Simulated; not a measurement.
# KTbS2, PBE: a self-consistent calculation at fixed positions

Program: an electronic-structure code (development build), plane waves with its own PAW datasets. The cell is strained, with displaced atoms. It was generated, and needn't be a real material.

## Input

Lengths are in Å, energies in eV and positions fractional. Keys for the starting density, mixing and convergence are left out.

```yaml
crystal:
  lattice:
    - [4.146395, -0.024407, -0.064244]
    - [-2.094335, 3.708836, -0.099011]
    - [-2.195897, 0.971828, 7.236527]
  atoms:
    - { symbol: K, position: [0.009257, 0.027217, 0.979308] }
    - { symbol: Tb, position: [0.502969, 0.521259, 0.488205] }
    - { symbol: S, position: [0.210128, 0.724141, 0.72324] }
    - { symbol: S, position: [0.723122, 0.223508, 0.27772] }
kpoints:
  mp_grid: { grid: [5, 5, 3], shift: [0.0, 0.0, 0.0] }
magnetization:
  spin_polarized: true
scf:
  occupations: { method: gaussian, width: 0.0108 }
hamiltonian:
  pseudopotentials: { kind: paw }
  xc: pbe
basis:
  ecutwfc: 420
```

## Result

- Free energy: -13292.7427 eV per cell, -3323.1857 eV per atom (its zero depends on the PAW datasets)
- Energy extrapolated to zero smearing: -13292.7427 eV per cell
- Valence electrons: 40
- k-points at the start of the run: 38
- Spin: collinear
- Total spin moment of the cell: about 6.0 μB

Electrons near each atom are the smooth valence density's integral over a sphere (radii in Å: K 1.40, Tb 1.40, S 1.32). The spheres may overlap, only waves up to 11 Å⁻¹ are summed, and the values aren't ionic charges. The spin moments are the program's own, from other spheres that don't overlap.

| Atom | Electrons | Spin moment, μB |
|---|---|---|
| K 1 | 7.88 | 0.00 |
| Tb 2 | 16.58 | 5.85 |
| S 3 | 5.32 | 0.03 |
| S 4 | 5.32 | 0.02 |

Long-wave Fourier components of the smooth valence density, as its integral over the cell times exp(-iG·r), in electrons:

| h k l | d, Å | Re | Im |
|---|---|---|---|
| 0 0 1 | 7.231 | -10.9 | -0.21 |
| 0 1 0 | 3.682 | -7.16 | 0.75 |
| 0 0 2 | 3.616 | 11.9 | 3.48 |
| 1 -1 -1 | 3.580 | -6.16 | -0.58 |
| 1 0 0 | 3.509 | -6.71 | -0.02 |
| 1 0 -1 | 3.477 | 11.7 | -3.69 |
| 1 -1 0 | 3.454 | 11.5 | 1.79 |
| 0 1 1 | 3.417 | 11.8 | -2.04 |
| 0 1 -1 | 3.160 | 22.5 | -3.05 |
| 1 -1 -2 | 3.008 | 21.7 | -0.85 |
| 1 0 1 | 2.911 | 20.9 | 2.00 |
| 1 0 -2 | 2.858 | -4.90 | 0.68 |
| 1 -1 1 | 2.797 | -5.07 | -0.87 |
| 0 1 2 | 2.714 | -4.56 | 0.51 |

This state isn't known to be the ground state. An open f shell has many self-consistent states, and a run often ends in a higher one.
